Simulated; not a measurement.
# Ni2LiSn, a composed functional: a self-consistent calculation at fixed positions

Program: an electronic-structure code (development build), plane waves with its own PAW datasets. The cell is strained, with displaced atoms. It was generated, and needn't be a real material.

## Input

Lengths are in Å, energies in eV and positions fractional. Keys for the starting density, mixing and convergence are left out.

```yaml
crystal:
  lattice:
    - [-0.033635, 3.033304, 3.003809]
    - [2.917198, -0.007606, 2.97778]
    - [2.918707, 3.008785, -0.009115]
  atoms:
    - { symbol: Ni, position: [0.258202, 0.265256, 0.229725], spin: 2.0 }
    - { symbol: Ni, position: [0.778831, 0.749724, 0.739248], spin: 2.0 }
    - { symbol: Li, position: [0.49973, 0.50957, 0.495621] }
    - { symbol: Sn, position: [0.999556, 0.964195, 0.995027] }
kpoints:
  mp_grid: { grid: [3, 3, 3], shift: [0, 0, 0] }
magnetization:
  spin_polarized: true
scf:
  occupations: { method: gaussian, width: 0.019 }
  lower_state_search: full
hamiltonian:
  pseudopotentials: { kind: paw }
  xc: { exchange: pbe, correlation: pbe, exx: { coeff: 0.105 } }
basis:
  ecutwfc: 420
```

## Result

The hybrid ran on the mesh above. Its density was then corrected to a 5×5×5 mesh, by adding the change that a PBE run showed between the two meshes.

- Free energy: -17908.9595 eV per cell, -4477.2399 eV per atom (its zero depends on the PAW datasets)
- Energy extrapolated to zero smearing: -17908.9595 eV per cell
- Valence electrons: 53
- Spin: collinear
- Total spin moment of the cell: about 0.1 μB

Electrons near each atom are the smooth valence density's integral over a sphere (radii in Å: Ni 1.38, Li 1.40, Sn 1.40). The spheres may overlap, only waves up to 11 Å⁻¹ are summed, and the values aren't ionic charges. The spin moments are the program's own, from other spheres that don't overlap.

| Atom | Electrons | Spin moment, μB |
|---|---|---|
| Ni 1 | 17.76 | 0.22 |
| Ni 2 | 17.77 | 0.21 |
| Li 3 | 3.27 | -0.01 |
| Sn 4 | 12.63 | -0.01 |

Long-wave Fourier components of the smooth valence density, as its integral over the cell times exp(-iG·r), in electrons:

| h k l | d, Å | Re | Im |
|---|---|---|---|
| 1 0 0 | 3.478 | 8.98 | -0.20 |
| 0 0 1 | 3.441 | 7.89 | 0.32 |
| 0 1 0 | 3.438 | 5.37 | 2.22 |
| 1 1 1 | 3.426 | 5.36 | 2.48 |
| 1 0 1 | 3.025 | -17.2 | 0.86 |
| 1 1 0 | 2.995 | -17.1 | 6.22 |
| 0 1 1 | 2.934 | -17.4 | 0.63 |
| 2 1 1 | 2.134 | 28.6 | -2.57 |
| 0 1 -1 | 2.122 | 28.8 | -2.22 |
| 1 -1 0 | 2.118 | 28.7 | -2.65 |
| 1 0 -1 | 2.109 | 28.5 | -4.85 |
| 1 1 2 | 2.095 | 28.5 | 2.26 |
| 1 2 1 | 2.084 | 27.9 | -0.05 |
| 2 0 1 | 1.827 | 0.09 | 0.55 |

This state isn't known to be the ground state.
